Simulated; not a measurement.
# Yb3Er, PBE +U: a self-consistent calculation at fixed positions

Program: an electronic-structure code (development build), plane waves with its own PAW datasets. The cell is a known structure type with other elements put in, at an estimated volume. It was generated, and needn't be a real material.

## Input

Lengths are in Å, energies in eV and positions fractional. Keys for the starting density, mixing and convergence are left out.

```yaml
crystal:
  lattice:
    - [4.42798165, 0.0, 0.0]
    - [0.0, 4.42798165, 0.0]
    - [0.0, 0.0, 4.42798165]
  atoms:
    - { symbol: Yb, position: [0.0, 0.5, 0.5] }
    - { symbol: Yb, position: [0.5, 0.0, 0.5] }
    - { symbol: Yb, position: [0.5, 0.5, 0.0] }
    - { symbol: Er, position: [0.0, 0.0, 0.0] }
kpoints:
  mp_grid: { grid: [4, 4, 4], shift: [0.5, 0.5, 0.5] }
magnetization:
  spin_polarized: true
scf:
  occupations: { method: fermi_dirac, width: 0.0875 }
hamiltonian:
  pseudopotentials: { kind: paw }
  xc: pbe
  hubbard:
    projectors: all-electron-ortho-atomic
    sites:
      - { species: Er, l: f, u_eff: 3.88 }
      - { species: Yb, l: f, u_eff: 3.96 }
basis:
  ecutwfc: 420
```

## Result

- Free energy: -53467.5573 eV per cell, -13366.8893 eV per atom (its zero depends on the PAW datasets)
- Energy extrapolated to zero smearing: -53467.5208 eV per cell
- Valence electrons: 94
- k-points at the start of the run: 32 (the crystal's symmetry wasn't imposed)
- Spin: collinear
- Total spin moment of the cell: about 2.9 μB

Electrons near each atom are the smooth valence density's integral over a sphere (radii in Å: Yb 1.40, Er 1.40). The spheres may overlap, only waves up to 11 Å⁻¹ are summed, and the values aren't ionic charges. The spin moments are the program's own, from other spheres that don't overlap.

| Atom | Electrons | Spin moment, μB |
|---|---|---|
| Yb 1 | 22.49 | -0.01 |
| Yb 2 | 22.49 | -0.01 |
| Yb 3 | 22.49 | -0.01 |
| Er 4 | 20.23 | 2.88 |

Long-wave Fourier components of the smooth valence density, as its integral over the cell times exp(-iG·r), in electrons:

| h k l | d, Å | Re | Im |
|---|---|---|---|
| 0 0 1 | 4.428 | -2.11 | 0.00 |
| 0 1 0 | 4.428 | -2.11 | 0.00 |
| 1 0 0 | 4.428 | -2.11 | 0.00 |
| 0 1 1 | 3.131 | -2.10 | 0.00 |
| 0 1 -1 | 3.131 | -2.11 | 0.00 |
| 1 0 1 | 3.131 | -2.10 | 0.00 |
| 1 0 -1 | 3.131 | -2.11 | 0.00 |
| 1 1 0 | 3.131 | -2.10 | 0.00 |
| 1 -1 0 | 3.131 | -2.11 | 0.00 |
| 1 1 1 | 2.557 | 57.2 | 0.00 |
| 1 1 -1 | 2.557 | 57.2 | 0.00 |
| 1 -1 1 | 2.557 | 57.2 | 0.00 |
| 1 -1 -1 | 2.557 | 57.2 | 0.00 |
| 0 0 2 | 2.214 | 50.9 | 0.00 |

This state isn't known to be the ground state. An open f shell has many self-consistent states, and a run often ends in a higher one.
